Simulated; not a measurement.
# SePr, PBEsol: a self-consistent calculation at fixed positions

Program: an electronic-structure code (development build), plane waves with its own PAW datasets. The cell is a known structure type with other elements put in, at an estimated volume. It was generated, and needn't be a real material.

## Input

Lengths are in Å, energies in eV and positions fractional. Keys for the starting density, mixing and convergence are left out.

```yaml
crystal:
  lattice:
    - [0.0, 3.014854, 3.014854]
    - [3.014854, 0.0, 3.014854]
    - [3.014854, 3.014854, 0.0]
  atoms:
    - { symbol: Se, position: [0.5, 0.5, 0.5] }
    - { symbol: Pr, position: [0.0, 0.0, 0.0] }
kpoints:
  mp_grid: { grid: [5, 5, 5], shift: [0.0, 0.0, 0.0] }
magnetization:
  spin_polarized: false
scf:
  occupations: { method: fermi_dirac, width: 0.0366 }
  lower_state_search: "off"
hamiltonian:
  pseudopotentials: { kind: paw }
  xc: pbesol
basis:
  ecutwfc: 420
```

## Result

- Free energy: -12268.8330 eV per cell, -6134.4165 eV per atom (its zero depends on the PAW datasets)
- Energy extrapolated to zero smearing: -12268.7866 eV per cell
- Valence electrons: 29
- k-points at the start of the run: 10
- Spin: not polarised

Electrons near each atom are the smooth valence density's integral over a sphere (radii in Å: Se 1.40, Pr 1.40). The spheres may overlap, only waves up to 11 Å⁻¹ are summed, and the values aren't ionic charges.

| Atom | Electrons |
|---|---|
| Se 1 | 15.13 |
| Pr 2 | 10.40 |

Long-wave Fourier components of the smooth valence density, as its integral over the cell times exp(-iG·r), in electrons:

| h k l | d, Å | Re | Im |
|---|---|---|---|
| 0 0 1 | 3.481 | -5.16 | 0.00 |
| 0 1 0 | 3.481 | -5.16 | 0.00 |
| 1 0 0 | 3.481 | -5.16 | 0.00 |
| 1 1 1 | 3.481 | -5.16 | 0.00 |
| 0 1 1 | 3.015 | 16.5 | 0.00 |
| 1 0 1 | 3.015 | 16.5 | 0.00 |
| 1 1 0 | 3.015 | 16.5 | 0.00 |
| 0 1 -1 | 2.132 | 11.2 | 0.00 |
| 1 0 -1 | 2.132 | 11.2 | 0.00 |
| 1 1 2 | 2.132 | 11.2 | 0.00 |
| 1 2 1 | 2.132 | 11.2 | 0.00 |
| 1 -1 0 | 2.132 | 11.2 | 0.00 |
| 2 1 1 | 2.132 | 11.2 | 0.00 |
| 0 1 2 | 1.818 | -5.21 | 0.00 |

This state isn't known to be the ground state.
